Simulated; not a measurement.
# S6P2Hg2, r2SCAN: a self-consistent calculation at fixed positions

Program: an electronic-structure code (development build), plane waves with its own PAW datasets. The cell is a crystal's, with a point defect. It was generated, and needn't be a real material.

## Input

Lengths are in Å, energies in eV and positions fractional. Keys for the starting density, mixing and convergence are left out.

```yaml
crystal:
  lattice:
    - [6.479078, -0.027093, -0.059068]
    - [-3.184696, 5.461938, 0.160776]
    - [-2.050734, -1.783212, 6.579416]
  atoms:
    - { symbol: S, position: [0.072942, 0.339093, 0.206121] }
    - { symbol: S, position: [0.930548, 0.666962, 0.800328] }
    - { symbol: S, position: [0.29434, 0.244157, 0.74199] }
    - { symbol: S, position: [0.702524, 0.735444, 0.271711] }
    - { symbol: S, position: [0.489955, 0.115065, 0.286198] }
    - { symbol: S, position: [0.48735, 0.857891, 0.718554] }
    - { symbol: P, position: [0.449021, 0.43205, 0.34573] }
    - { symbol: P, position: [0.55496, 0.581487, 0.684948] }
    - { symbol: Hg, position: [0.886977, 0.251908, 0.670554] }
    - { symbol: Hg, position: [0.120145, 0.755126, 0.346841] }
kpoints:
  mp_grid: { grid: [4, 4, 3], shift: [0.0, 0.0, 0.5] }
magnetization:
  spin_polarized: false
scf:
  occupations: { method: fermi_dirac }
  lower_state_search: "off"
hamiltonian:
  pseudopotentials: { kind: paw }
  xc: r2scan
basis:
  ecutwfc: 500
```

## Result

- Free energy: -34611.0879 eV per cell, -3461.1088 eV per atom (its zero depends on the PAW datasets)
- Energy extrapolated to zero smearing: -34611.0879 eV per cell
- Valence electrons: 86
- k-points at the start of the run: 26
- Spin: not polarised

Electrons near each atom are the smooth valence density's integral over a sphere (radii in Å: S 1.32, P 1.39, Hg 1.40). The spheres may overlap, only waves up to 11 Å⁻¹ are summed, and the values aren't ionic charges.

| Atom | Electrons |
|---|---|
| S 1 | 5.36 |
| S 2 | 5.35 |
| S 3 | 5.34 |
| S 4 | 5.44 |
| S 5 | 5.29 |
| S 6 | 5.42 |
| P 7 | 5.18 |
| P 8 | 5.26 |
| Hg 9 | 18.47 |
| Hg 10 | 18.54 |

Long-wave Fourier components of the smooth valence density, as the integral over the cell of the density times exp(-iG·r), in electrons:

| h k l | d, Å | Re | Im |
|---|---|---|---|
| 0 0 1 | 6.602 | -22.6 | 1.36 |
| 1 -1 0 | 5.498 | -13.8 | -0.18 |
| 0 1 0 | 5.291 | -4.49 | 0.84 |
| 1 0 0 | 5.184 | 15.1 | -1.25 |
| 1 0 -1 | 5.100 | 10.4 | 0.36 |
| 0 1 -1 | 4.718 | -20.5 | -1.05 |
| 1 -1 -1 | 4.561 | 25.2 | 1.22 |
| 1 -1 1 | 3.953 | -7.75 | 0.59 |
| 0 1 1 | 3.716 | 18.8 | -1.92 |
| 1 0 1 | 3.495 | -19.2 | 1.83 |
| 1 0 -2 | 3.418 | -19.2 | -1.34 |
| 0 0 2 | 3.301 | -29.9 | 2.54 |
| 2 -1 -1 | 3.192 | 4.50 | 0.34 |
| 0 1 -2 | 3.162 | 24.5 | 1.72 |

This state isn't known to be the ground state.
